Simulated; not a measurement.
# Se4Au4, LDA: a self-consistent calculation at fixed positions

Program: an electronic-structure code (development build), plane waves with its own PAW datasets. The cell matches entry 1510297 of the Crystallography Open Database, at 0.999 times its volume per atom.

## Input

Lengths are in Å, energies in eV and positions fractional. Keys for the starting density, mixing and convergence are left out.

```yaml
crystal:
  lattice:
    - [0.0, 3.688722, 0.0]
    - [6.098887, -1.844361, 0.0]
    - [1.917856, 0.0, -8.209026]
  atoms:
    - { symbol: Se, position: [0.329, 0.658, 0.313] }
    - { symbol: Se, position: [0.671, 0.342, 0.687] }
    - { symbol: Se, position: [0.393, 0.786, 0.725] }
    - { symbol: Se, position: [0.607, 0.214, 0.275] }
    - { symbol: Au, position: [0.3547, 0.7094, 0.0192] }
    - { symbol: Au, position: [0.6453, 0.2906, 0.9808] }
    - { symbol: Au, position: [0.0335, 0.067, 0.7039] }
    - { symbol: Au, position: [0.9665, 0.933, 0.2961] }
kpoints:
  mp_grid: { grid: [5, 3, 3], shift: [0.5, 0.0, 0.0] }
magnetization:
  spin_polarized: false
scf:
  occupations: { method: cold, width: 0.0108 }
  lower_state_search: "off"
hamiltonian:
  pseudopotentials: { kind: paw }
  xc: lda
basis:
  ecutwfc: 420
```

## Result

- Free energy: -72992.9858 eV per cell, -9124.1232 eV per atom (its zero depends on the PAW datasets)
- Energy extrapolated to zero smearing: -72992.9858 eV per cell
- Valence electrons: 140
- k-points at the start of the run: 23
- Spin: not polarised

Electrons near each atom are the smooth valence density's integral over a sphere (radii in Å: Se 1.40, Au 1.40). The spheres may overlap, only waves up to 11 Å⁻¹ are summed, and the values aren't ionic charges.

| Atom | Electrons |
|---|---|
| Se 1 | 15.13 |
| Se 2 | 15.13 |
| Se 3 | 15.12 |
| Se 4 | 15.12 |
| Au 5 | 17.87 |
| Au 6 | 17.87 |
| Au 7 | 17.98 |
| Au 8 | 17.98 |

Long-wave Fourier components of the smooth valence density, as its integral over the cell times exp(-iG·r), in electrons:

| h k l | d, Å | Re | Im |
|---|---|---|---|
| 0 0 1 | 8.209 | 8.79 | 0.00 |
| 0 1 0 | 5.939 | 12.7 | 0.00 |
| 0 1 1 | 5.435 | -0.50 | 0.00 |
| 0 1 -1 | 4.363 | -20.8 | 0.00 |
| 0 0 2 | 4.104 | -37.9 | 0.00 |
| 0 1 2 | 3.806 | -30.8 | 0.00 |
| 1 0 0 | 3.523 | -20.2 | 0.00 |
| 1 -1 0 | 3.523 | -20.2 | 0.00 |
| 1 0 1 | 3.320 | -17.3 | 0.00 |
| 1 -1 -1 | 3.320 | -17.3 | 0.00 |
| 1 0 -1 | 3.161 | -13.0 | 0.00 |
| 1 -1 1 | 3.161 | -13.0 | 0.00 |
| 0 1 -2 | 3.066 | -14.0 | 0.00 |
| 0 2 1 | 3.021 | -30.8 | 0.00 |

This state isn't known to be the ground state.
